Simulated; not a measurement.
# Cr8Ce2Cd2, PBE +U: a self-consistent calculation at fixed positions

Program: an electronic-structure code (development build), plane waves with its own PAW datasets. The cell is a known structure type with other elements put in, at an estimated volume. It was generated, and needn't be a real material.

## Input

Lengths are in Å, energies in eV and positions fractional. Keys for the starting density, mixing and convergence are left out.

```yaml
crystal:
  lattice:
    - [0.0, 7.26911801, 7.26911801]
    - [3.63455901, 0.0, 3.63455901]
    - [3.63455901, 3.63455901, 0.0]
  atoms:
    - { symbol: Cr, position: [0.312835, 0.62567, 0.62567], spin: 3.0 }
    - { symbol: Cr, position: [0.812835, 0.62567, 0.62567], spin: -3.0 }
    - { symbol: Cr, position: [0.061495, 0.62567, 0.62567], spin: 3.0 }
    - { symbol: Cr, position: [0.561495, 0.62567, 0.62567], spin: -3.0 }
    - { symbol: Cr, position: [0.312835, 0.62567, 0.12299], spin: 3.0 }
    - { symbol: Cr, position: [0.812835, 0.62567, 0.12299], spin: -3.0 }
    - { symbol: Cr, position: [0.312835, 0.12299, 0.62567], spin: 3.0 }
    - { symbol: Cr, position: [0.812835, 0.12299, 0.62567], spin: -3.0 }
    - { symbol: Ce, position: [0.125, 0.25, 0.25], spin: 1.0 }
    - { symbol: Ce, position: [0.625, 0.25, 0.25], spin: -1.0 }
    - { symbol: Cd, position: [0.0, 0.0, 0.0] }
    - { symbol: Cd, position: [0.5, 0.0, 0.0] }
kpoints:
  mp_grid: { grid: [2, 4, 4], shift: [0.5, 0.0, 0.0] }
magnetization:
  spin_polarized: true
scf:
  occupations: { method: fermi_dirac }
hamiltonian:
  pseudopotentials: { kind: paw }
  xc: pbe
  hubbard:
    projectors: all-electron-ortho-atomic
    sites:
      - { species: Ce, l: f, u: 2.91, j: 0.55 }
      - { species: Cr, l: d, u: 5.11, j: 0.88 }
basis:
  ecutwfc: 420
```

## Result

- Free energy: -56656.3905 eV per cell, -4721.3659 eV per atom (its zero depends on the PAW datasets)
- Energy extrapolated to zero smearing: -56656.3193 eV per cell
- Valence electrons: 176
- k-points at the start of the run: 16 (the crystal's symmetry wasn't imposed)
- Spin: collinear
- Total spin moment of the cell: about -2.0 μB

Electrons near each atom are the smooth valence density's integral over a sphere (radii in Å: Cr 1.40, Ce 1.40, Cd 1.40). The spheres may overlap, only waves up to 11 Å⁻¹ are summed, and the values aren't ionic charges. The spin moments are the program's own, from other spheres that don't overlap.

| Atom | Electrons | Spin moment, μB |
|---|---|---|
| Cr 1 | 13.57 | -3.75 |
| Cr 2 | 13.57 | -3.75 |
| Cr 3 | 13.57 | -3.74 |
| Cr 4 | 13.57 | -3.74 |
| Cr 5 | 13.57 | 3.74 |
| Cr 6 | 13.57 | 3.74 |
| Cr 7 | 13.57 | 3.74 |
| Cr 8 | 13.57 | 3.74 |
| Ce 9 | 9.65 | -0.92 |
| Ce 10 | 9.65 | -0.94 |
| Cd 11 | 19.01 | 0.00 |
| Cd 12 | 19.01 | 0.00 |

Long-wave Fourier components of the smooth valence density, as its integral over the cell times exp(-iG·r), in electrons:

| h k l | d, Å | Re | Im |
|---|---|---|---|
| 0 1 0 | 4.197 | 0.81 | 17.9 |
| 0 0 1 | 4.197 | 0.81 | 17.9 |
| 2 1 1 | 4.197 | 0.80 | -17.9 |
| 2 0 0 | 4.197 | 0.80 | 17.9 |
| 0 1 1 | 3.635 | 17.3 | 0.01 |
| 2 0 1 | 3.635 | 17.3 | 0.01 |
| 2 1 0 | 3.635 | 17.3 | 0.01 |
| 0 1 -1 | 2.570 | 30.5 | 0.00 |
| 2 2 1 | 2.570 | 30.8 | 0.01 |
| 2 1 2 | 2.570 | 30.8 | 0.01 |
| 2 -1 0 | 2.570 | 30.8 | -0.01 |
| 2 0 -1 | 2.570 | 30.8 | -0.01 |
| 4 1 1 | 2.570 | 30.5 | -0.01 |
| 1 2 0 | 2.217 | 0.02 | -0.02 |

This state isn't known to be the ground state. An open f shell has many self-consistent states, and a run often ends in a higher one.
